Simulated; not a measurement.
# AsBO4, r2SCAN: a self-consistent calculation at fixed positions

Program: an electronic-structure code (development build), plane waves with its own PAW datasets. The cell matches entry 1010300 of the Crystallography Open Database, at 1.041 times its volume per atom.

## Input

Lengths are in Å, energies in eV and positions fractional. Keys for the starting density, mixing and convergence are left out.

```yaml
crystal:
  lattice:
    - [-2.25919416, 2.25919416, 3.4440295]
    - [2.25919416, -2.25919416, 3.4440295]
    - [2.25919416, 2.25919416, -3.4440295]
  atoms:
    - { symbol: As, position: [0.0, 0.0, 0.0] }
    - { symbol: B, position: [0.75, 0.25, 0.5] }
    - { symbol: O, position: [0.4, 0.3, 0.42] }
    - { symbol: O, position: [0.7, 0.12, 0.1] }
    - { symbol: O, position: [0.88, 0.98, 0.58] }
    - { symbol: O, position: [0.02, 0.6, 0.9] }
kpoints:
  mp_grid: { grid: [5, 5, 6], shift: [0.0, 0.0, 0.5] }
magnetization:
  spin_polarized: false
scf:
  occupations: { method: fermi_dirac }
  lower_state_search: "off"
hamiltonian:
  pseudopotentials: { kind: paw }
  xc: r2scan
basis:
  ecutwfc: 500
```

## Result

- Free energy: -7295.8204 eV per cell, -1215.9701 eV per atom (its zero depends on the PAW datasets)
- Energy extrapolated to zero smearing: -7295.8204 eV per cell
- Valence electrons: 42
- k-points at the start of the run: 75
- Spin: not polarised

Electrons near each atom are the smooth valence density's integral over a sphere (radii in Å: As 1.40, B 1.15, O 0.95). The spheres may overlap, only waves up to 11 Å⁻¹ are summed, and the values aren't ionic charges.

| Atom | Electrons |
|---|---|
| As 1 | 16.79 |
| B 2 | 4.51 |
| O 3 | 5.92 |
| O 4 | 5.92 |
| O 5 | 5.92 |
| O 6 | 5.92 |

Long-wave Fourier components of the smooth valence density, as its integral over the cell times exp(-iG·r), in electrons:

| h k l | d, Å | Re | Im |
|---|---|---|---|
| 0 1 0 | 3.778 | 14.0 | -6.10 |
| 0 1 -1 | 3.778 | 14.0 | 6.10 |
| 1 0 0 | 3.778 | 14.0 | 6.10 |
| 1 0 -1 | 3.778 | 14.0 | -6.10 |
| 1 1 -1 | 3.444 | 5.58 | 0.00 |
| 1 -1 0 | 3.195 | 8.31 | 0.00 |
| 0 0 1 | 3.195 | 8.31 | 0.00 |
| 0 2 -1 | 2.342 | 8.98 | -12.3 |
| 1 1 0 | 2.342 | 8.98 | 12.3 |
| 2 0 -1 | 2.342 | 8.98 | -12.3 |
| 1 1 -2 | 2.342 | 8.98 | 12.3 |
| 1 -1 1 | 2.259 | -1.37 | 0.00 |
| 1 -1 -1 | 2.259 | -1.37 | 0.00 |
| 1 2 -2 | 2.047 | 4.69 | 1.45 |

This state isn't known to be the ground state.
